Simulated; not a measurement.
# Sr2FCdO6, r2SCAN: a self-consistent calculation at fixed positions

Program: an electronic-structure code (development build), plane waves with its own PAW datasets. The cell is a known structure type with other elements put in, then strained and with its atoms displaced. It was generated, and needn't be a real material.

## Input

Lengths are in Å, energies in eV and positions fractional. Keys for the starting density, mixing and convergence are left out.

```yaml
crystal:
  lattice:
    - [-0.066196, 5.499218, -0.015141]
    - [5.46996, -0.066566, -0.024732]
    - [2.7176, 2.726486, -3.943217]
  atoms:
    - { symbol: Sr, position: [0.241595, 0.746396, 0.505002] }
    - { symbol: Sr, position: [0.756416, 0.255349, 0.488254] }
    - { symbol: F, position: [0.997825, 0.993389, 0.001469] }
    - { symbol: Cd, position: [0.496264, 0.495319, 0.004485] }
    - { symbol: O, position: [0.244178, 0.230499, 0.51815] }
    - { symbol: O, position: [0.748556, 0.760332, 0.490718] }
    - { symbol: O, position: [0.203476, 0.262676, 0.025083] }
    - { symbol: O, position: [0.797021, 0.729412, 0.984384] }
    - { symbol: O, position: [0.271056, 0.784415, 0.994786] }
    - { symbol: O, position: [0.718059, 0.207565, 0.023292] }
kpoints:
  mp_grid: { grid: [4, 4, 5], shift: [0.0, 0.5, 0.5] }
magnetization:
  spin_polarized: false
scf:
  occupations: { method: gaussian, width: 0.0929 }
  lower_state_search: "off"
hamiltonian:
  pseudopotentials: { kind: paw }
  xc: r2scan
basis:
  ecutwfc: 500
```

## Result

- Free energy: -19587.8566 eV per cell, -1958.7857 eV per atom (its zero depends on the PAW datasets)
- Energy extrapolated to zero smearing: -19587.8447 eV per cell
- Valence electrons: 83
- k-points at the start of the run: 40
- Spin: not polarised

Electrons near each atom are the smooth valence density's integral over a sphere (radii in Å: Sr 1.40, F 0.96, Cd 1.40, O 0.95). The spheres may overlap, only waves up to 11 Å⁻¹ are summed, and the values aren't ionic charges.

| Atom | Electrons |
|---|---|
| Sr 1 | 8.05 |
| Sr 2 | 8.05 |
| F 3 | 6.46 |
| Cd 4 | 19.70 |
| O 5 | 5.52 |
| O 6 | 5.52 |
| O 7 | 5.55 |
| O 8 | 5.53 |
| O 9 | 5.51 |
| O 10 | 5.52 |

Long-wave Fourier components of the smooth valence density, as its integral over the cell times exp(-iG·r), in electrons:

| h k l | d, Å | Re | Im |
|---|---|---|---|
| 1 0 1 | 4.514 | -8.41 | 0.06 |
| 0 1 1 | 4.505 | -11.5 | 0.12 |
| 1 0 0 | 4.491 | -8.09 | -0.36 |
| 0 1 0 | 4.468 | -8.10 | -0.17 |
| 1 -1 0 | 3.925 | 18.3 | -0.79 |
| 0 0 1 | 3.923 | 19.1 | -1.34 |
| 1 1 1 | 3.831 | 18.6 | 0.70 |
| 1 -1 -1 | 2.778 | 16.3 | -0.60 |
| 1 -1 1 | 2.772 | 17.3 | -0.10 |
| 1 1 2 | 2.755 | 17.1 | 0.39 |
| 2 0 1 | 2.749 | 18.4 | 0.91 |
| 0 2 1 | 2.734 | 18.3 | 0.95 |
| 1 1 0 | 2.728 | 16.6 | 0.76 |
| 0 1 2 | 2.367 | -8.71 | 0.47 |

This state isn't known to be the ground state.
